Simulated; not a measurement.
# Ni2Ga4, a composed functional: a self-consistent calculation at fixed positions

Program: an electronic-structure code (development build), plane waves with its own PAW datasets. The cell is disordered. It was generated, and needn't be a real material.

## Input

Lengths are in Å, energies in eV and positions fractional. Keys for the starting density, mixing and convergence are left out.

```yaml
crystal:
  lattice:
    - [4.224879, 0.804427, -0.049558]
    - [0.274132, 4.366555, -0.314133]
    - [-0.145517, -0.356861, 4.714866]
  atoms:
    - { symbol: Ni, position: [0.936143, 0.936429, 0.894253] }
    - { symbol: Ni, position: [0.209191, 0.38892, 0.075208] }
    - { symbol: Ga, position: [0.450346, 0.799103, 0.366143] }
    - { symbol: Ga, position: [0.662939, 0.497918, 0.845619] }
    - { symbol: Ga, position: [0.156612, 0.440083, 0.579374] }
    - { symbol: Ga, position: [0.712392, 0.232569, 0.350408] }
kpoints:
  mp_grid: { grid: [4, 4, 4], shift: [0.5, 0.0, 0.5] }
magnetization:
  spin_polarized: false
scf:
  occupations: { method: fermi_dirac, width: 0.0367 }
  lower_state_search: "off"
hamiltonian:
  pseudopotentials: { kind: paw }
  xc:
    exchange: { pbe: { weight: 1.0, kappa: 1.183, mu: 0.1176 } }
    correlation: { pbe: { weight: 1.0, beta: 0.0465 } }
basis:
  ecutwfc: 420
```

## Result

- Free energy: -26570.8660 eV per cell, -4428.4777 eV per atom (its zero depends on the PAW datasets)
- Energy extrapolated to zero smearing: -26570.8586 eV per cell
- Valence electrons: 88
- k-points at the start of the run: 32
- Spin: not polarised

Electrons near each atom are the smooth valence density's integral over a sphere (radii in Å: Ni 1.38, Ga 1.40). The spheres may overlap, only waves up to 11 Å⁻¹ are summed, and the values aren't ionic charges.

| Atom | Electrons |
|---|---|
| Ni 1 | 17.63 |
| Ni 2 | 17.90 |
| Ga 3 | 12.19 |
| Ga 4 | 12.49 |
| Ga 5 | 12.53 |
| Ga 6 | 12.50 |

Long-wave Fourier components of the smooth valence density, as its integral over the cell times exp(-iG·r), in electrons:

| h k l | d, Å | Re | Im |
|---|---|---|---|
| 0 0 1 | 4.677 | 9.54 | -0.15 |
| 0 1 0 | 4.208 | -13.6 | -8.37 |
| 1 0 0 | 4.165 | 5.99 | -1.65 |
| 1 1 0 | 3.403 | 4.57 | 9.67 |
| 0 1 -1 | 3.370 | 7.20 | 0.86 |
| 1 0 -1 | 3.142 | 20.3 | -13.0 |
| 1 0 1 | 3.081 | 5.95 | 13.1 |
| 1 1 -1 | 2.937 | 4.53 | 5.62 |
| 0 1 1 | 2.932 | -5.85 | -3.00 |
| 1 -1 0 | 2.655 | 7.44 | 18.4 |
| 1 1 1 | 2.597 | -0.98 | 13.4 |
| 1 -1 1 | 2.387 | 36.1 | 12.6 |
| 0 0 2 | 2.339 | 7.86 | 17.7 |
| 1 -1 -1 | 2.238 | 13.9 | -20.9 |

This state isn't known to be the ground state.
